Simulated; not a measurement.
# Nb6In2, r2SCAN: a self-consistent calculation at fixed positions

Program: an electronic-structure code (development build), plane waves with its own PAW datasets. The cell matches entry 1538629 of the Crystallography Open Database, at 1.006 times its volume per atom.

## Input

Lengths are in Å, energies in eV and positions fractional. Keys for the starting density, mixing and convergence are left out.

```yaml
crystal:
  lattice:
    - [5.312689, 0.0, 0.0]
    - [0.0, 5.312689, 0.0]
    - [0.0, 0.0, 5.312689]
  atoms:
    - { symbol: Nb, position: [0.25, 0.0, 0.5] }
    - { symbol: Nb, position: [0.5, 0.75, 0.0] }
    - { symbol: Nb, position: [0.75, 0.0, 0.5] }
    - { symbol: Nb, position: [0.5, 0.25, 0.0] }
    - { symbol: Nb, position: [0.0, 0.5, 0.75] }
    - { symbol: Nb, position: [0.0, 0.5, 0.25] }
    - { symbol: In, position: [0.0, 0.0, 0.0] }
    - { symbol: In, position: [0.5, 0.5, 0.5] }
kpoints:
  mp_grid: { grid: [4, 4, 4], shift: [0.5, 0.5, 0.5] }
magnetization:
  spin_polarized: false
scf:
  occupations: { method: fermi_dirac }
  lower_state_search: "off"
hamiltonian:
  pseudopotentials: { kind: paw }
  xc: r2scan
basis:
  ecutwfc: 500
```

## Result

- Free energy: -38606.0333 eV per cell, -4825.7542 eV per atom (its zero depends on the PAW datasets)
- Energy extrapolated to zero smearing: -38605.8472 eV per cell
- Valence electrons: 104
- k-points at the start of the run: 4
- Spin: not polarised

Electrons near each atom are the smooth valence density's integral over a sphere (radii in Å: Nb 1.40, In 1.40). The spheres may overlap, only waves up to 11 Å⁻¹ are summed, and the values aren't ionic charges.

| Atom | Electrons |
|---|---|
| Nb 1 | 11.38 |
| Nb 2 | 11.38 |
| Nb 3 | 11.38 |
| Nb 4 | 11.38 |
| Nb 5 | 11.38 |
| Nb 6 | 11.38 |
| In 7 | 11.84 |
| In 8 | 11.84 |

Long-wave Fourier components of the smooth valence density, as its integral over the cell times exp(-iG·r), in electrons:

| h k l | d, Å | Re | Im |
|---|---|---|---|
| 0 1 1 | 3.757 | 1.17 | 0.00 |
| 0 1 -1 | 3.757 | 1.17 | 0.00 |
| 1 0 1 | 3.757 | 1.17 | 0.00 |
| 1 0 -1 | 3.757 | 1.17 | 0.00 |
| 1 1 0 | 3.757 | 1.17 | 0.00 |
| 1 -1 0 | 3.757 | 1.17 | 0.00 |
| 0 0 2 | 2.656 | 25.2 | 0.00 |
| 0 2 0 | 2.656 | 25.2 | 0.00 |
| 2 0 0 | 2.656 | 25.2 | 0.00 |
| 0 1 2 | 2.376 | 19.7 | 0.00 |
| 0 1 -2 | 2.376 | 19.7 | 0.00 |
| 0 2 1 | 2.376 | -19.7 | 0.00 |
| 0 2 -1 | 2.376 | -19.7 | 0.00 |
| 1 0 2 | 2.376 | -19.7 | 0.00 |

This state isn't known to be the ground state.
